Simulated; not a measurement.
# O2BeH4Cl2, PBE: a self-consistent calculation at fixed positions

Program: an electronic-structure code (development build), plane waves with its own PAW datasets. The cell is a known structure type with other elements put in, at an estimated volume. It was generated, and needn't be a real material.

## Input

Lengths are in Å, energies in eV and positions fractional. Keys for the starting density, mixing and convergence are left out.

```yaml
crystal:
  lattice:
    - [3.544551, 4.10679, 0.0]
    - [3.544551, -4.10679, 0.0]
    - [0.502065, 0.0, -3.484112]
  atoms:
    - { symbol: O, position: [0.2419, 0.7581, 0.0] }
    - { symbol: O, position: [0.7581, 0.2419, 0.0] }
    - { symbol: Be, position: [0.0, 0.0, 0.0] }
    - { symbol: H, position: [0.3866, 0.7704, 0.8558] }
    - { symbol: H, position: [0.2296, 0.6134, 0.1442] }
    - { symbol: H, position: [0.6134, 0.2296, 0.1442] }
    - { symbol: H, position: [0.7704, 0.3866, 0.8558] }
    - { symbol: Cl, position: [0.2381, 0.2381, 0.4396] }
    - { symbol: Cl, position: [0.7619, 0.7619, 0.5604] }
kpoints:
  mp_grid: { grid: [4, 4, 5], shift: [0.0, 0.0, 0.0] }
magnetization:
  spin_polarized: false
scf:
  occupations: { method: cold, width: 0.1148 }
  lower_state_search: "off"
hamiltonian:
  pseudopotentials: { kind: paw }
  xc: pbe
basis:
  ecutwfc: 420
```

## Result

- Free energy: -3453.5253 eV per cell, -383.7250 eV per atom (its zero depends on the PAW datasets)
- Energy extrapolated to zero smearing: -3453.5253 eV per cell
- Valence electrons: 32
- k-points at the start of the run: 27
- Spin: not polarised

Electrons near each atom are the smooth valence density's integral over a sphere (radii in Å: O 0.95, Be 1.31, H 0.66, Cl 1.28). The spheres may overlap, only waves up to 11 Å⁻¹ are summed, and the values aren't ionic charges.

| Atom | Electrons |
|---|---|
| O 1 | 6.17 |
| O 2 | 6.17 |
| Be 3 | 1.50 |
| H 4 | 1.30 |
| H 5 | 1.30 |
| H 6 | 1.30 |
| H 7 | 1.30 |
| Cl 8 | 6.23 |
| Cl 9 | 6.23 |

Long-wave Fourier components of the smooth valence density, as its integral over the cell times exp(-iG·r), in electrons:

| h k l | d, Å | Re | Im |
|---|---|---|---|
| 0 1 0 | 5.335 | 1.63 | 0.00 |
| 1 0 0 | 5.335 | 1.63 | 0.00 |
| 1 -1 0 | 4.107 | -1.82 | 0.00 |
| 1 1 0 | 3.508 | 3.23 | 0.00 |
| 0 0 1 | 3.484 | 3.84 | 0.00 |
| 0 1 1 | 3.074 | -3.04 | 0.00 |
| 1 0 1 | 3.074 | -3.04 | 0.00 |
| 0 1 -1 | 2.782 | 2.49 | 0.00 |
| 1 0 -1 | 2.782 | 2.49 | 0.00 |
| 1 1 1 | 2.670 | 15.2 | 0.00 |
| 0 2 0 | 2.667 | -14.7 | 0.00 |
| 2 0 0 | 2.667 | -14.7 | 0.00 |
| 1 -1 1 | 2.657 | -14.3 | 0.00 |
| 1 -1 -1 | 2.657 | -14.3 | 0.00 |

This state isn't known to be the ground state.
